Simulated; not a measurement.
# Cd2Ge2Re2, HSE06: a self-consistent calculation at fixed positions

Program: an electronic-structure code (development build), plane waves with its own PAW datasets. The cell is a known structure type with other elements put in, at an estimated volume. It was generated, and needn't be a real material.

## Input

Lengths are in Å, energies in eV and positions fractional. Keys for the starting density, mixing and convergence are left out.

```yaml
crystal:
  lattice:
    - [3.977242, 0.0, 0.0]
    - [0.0, 3.977242, 0.0]
    - [0.0, 0.0, 7.479987]
  atoms:
    - { symbol: Cd, position: [0.75, 0.25, 0.0] }
    - { symbol: Cd, position: [0.25, 0.75, 0.0] }
    - { symbol: Ge, position: [0.25, 0.25, 0.2491] }
    - { symbol: Ge, position: [0.75, 0.75, 0.7509] }
    - { symbol: Re, position: [0.25, 0.25, 0.6569] }
    - { symbol: Re, position: [0.75, 0.75, 0.3431] }
kpoints:
  mp_grid: { grid: [3, 3, 2], shift: [0, 0, 0] }
magnetization:
  spin_polarized: false
scf:
  occupations: { method: fermi_dirac }
hamiltonian:
  pseudopotentials: { kind: paw }
  xc: hse06
basis:
  ecutwfc: 420
```

## Result

The hybrid ran on the mesh above. Its free energy and density were then corrected to a 5×5×3 mesh, by adding the change that a PBE run showed between the two meshes.

- Free energy: -46837.2237 eV per cell, -7806.2039 eV per atom (its zero depends on the PAW datasets)
- Valence electrons: 98
- k-points at the start of the run: 6
- Spin: not polarised

Electrons near each atom are the smooth valence density's integral over a sphere (radii in Å: Cd 1.40, Ge 1.40, Re 1.40). The spheres may overlap, only waves up to 11 Å⁻¹ are summed, and the values aren't ionic charges.

| Atom | Electrons |
|---|---|
| Cd 1 | 18.96 |
| Cd 2 | 18.96 |
| Ge 3 | 12.90 |
| Ge 4 | 12.90 |
| Re 5 | 13.10 |
| Re 6 | 13.10 |

Long-wave Fourier components of the smooth valence density, as its integral over the cell times exp(-iG·r), in electrons:

| h k l | d, Å | Re | Im |
|---|---|---|---|
| 0 0 1 | 7.480 | 22.3 | 0.00 |
| 0 0 2 | 3.740 | 1.09 | 0.00 |
| 0 1 1 | 3.512 | -5.04 | 0.00 |
| 0 1 -1 | 3.512 | 5.04 | 0.00 |
| 1 0 1 | 3.512 | -5.04 | 0.00 |
| 1 0 -1 | 3.512 | 5.04 | 0.00 |
| 1 1 0 | 2.812 | -7.95 | 0.00 |
| 1 -1 0 | 2.812 | 7.95 | 0.00 |
| 0 1 2 | 2.725 | -13.5 | 0.00 |
| 0 1 -2 | 2.725 | 13.5 | 0.00 |
| 1 0 2 | 2.725 | -13.5 | 0.00 |
| 1 0 -2 | 2.725 | 13.5 | 0.00 |
| 1 1 1 | 2.632 | 31.9 | 0.00 |
| 1 1 -1 | 2.632 | 31.9 | 0.00 |

This state isn't known to be the ground state.
